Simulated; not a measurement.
# RbBH4, CAM-B3LYP: a self-consistent calculation at fixed positions

Program: an electronic-structure code (development build), plane waves with its own PAW datasets. The cell is strained, with displaced atoms. It was generated, and needn't be a real material.

## Input

Lengths are in Å, energies in eV and positions fractional. Keys for the starting density, mixing and convergence are left out.

```yaml
crystal:
  lattice:
    - [2.576272, 2.47454, -0.126886]
    - [2.676195, -2.579008, -0.016535]
    - [0.104463, 0.084033, -4.136751]
  atoms:
    - { symbol: Rb, position: [0.001697, 0.005181, 0.988287] }
    - { symbol: B, position: [0.507077, 0.538739, 0.484279] }
    - { symbol: H, position: [0.494092, 0.270253, 0.70024] }
    - { symbol: H, position: [0.500698, 0.751044, 0.674657] }
    - { symbol: H, position: [0.282029, 0.498148, 0.339801] }
    - { symbol: H, position: [0.755674, 0.509543, 0.332044] }
kpoints:
  mp_grid: { grid: [4, 3, 3], shift: [0, 0, 0] }
magnetization:
  spin_polarized: false
scf:
  occupations: { method: fermi_dirac }
hamiltonian:
  pseudopotentials: { kind: paw }
  xc: cam_b3lyp
basis:
  ecutwfc: 420
```

## Result

The hybrid ran on the mesh above. Its free energy and density were then corrected to a 5×5×4 mesh, by adding the change that a BLYP run showed between the two meshes.

- Free energy: -3503.1378 eV per cell, -583.8563 eV per atom (its zero depends on the PAW datasets)
- Valence electrons: 16
- k-points at the start of the run: 19
- Spin: not polarised

Electrons near each atom are the smooth valence density's integral over a sphere (radii in Å: Rb 1.40, B 1.15, H 0.66). The spheres may overlap, only waves up to 11 Å⁻¹ are summed, and the values aren't ionic charges.

| Atom | Electrons |
|---|---|
| Rb 1 | 7.54 |
| B 2 | 4.04 |
| H 3 | 0.76 |
| H 4 | 0.89 |
| H 5 | 0.94 |
| H 6 | 0.95 |

Long-wave Fourier components of the smooth valence density, as its integral over the cell times exp(-iG·r), in electrons:

| h k l | d, Å | Re | Im |
|---|---|---|---|
| 0 0 1 | 4.129 | 2.01 | 0.34 |
| 0 1 0 | 3.714 | 1.61 | 0.33 |
| 1 0 0 | 3.564 | 1.43 | 0.03 |
| 1 0 1 | 2.793 | 5.78 | -0.87 |
| 0 1 1 | 2.769 | 5.87 | 0.98 |
| 0 1 -1 | 2.753 | 5.55 | -2.10 |
| 1 1 0 | 2.622 | 4.74 | -0.50 |
| 1 0 -1 | 2.612 | 5.08 | 0.72 |
| 1 -1 0 | 2.523 | 4.57 | 0.28 |
| 1 1 1 | 2.269 | 1.72 | 0.30 |
| 1 -1 1 | 2.196 | 1.57 | -0.16 |
| 1 1 -1 | 2.161 | 1.66 | 0.11 |
| 1 -1 -1 | 2.113 | 1.48 | -0.24 |
| 0 0 2 | 2.065 | 1.46 | 0.62 |

This state isn't known to be the ground state.
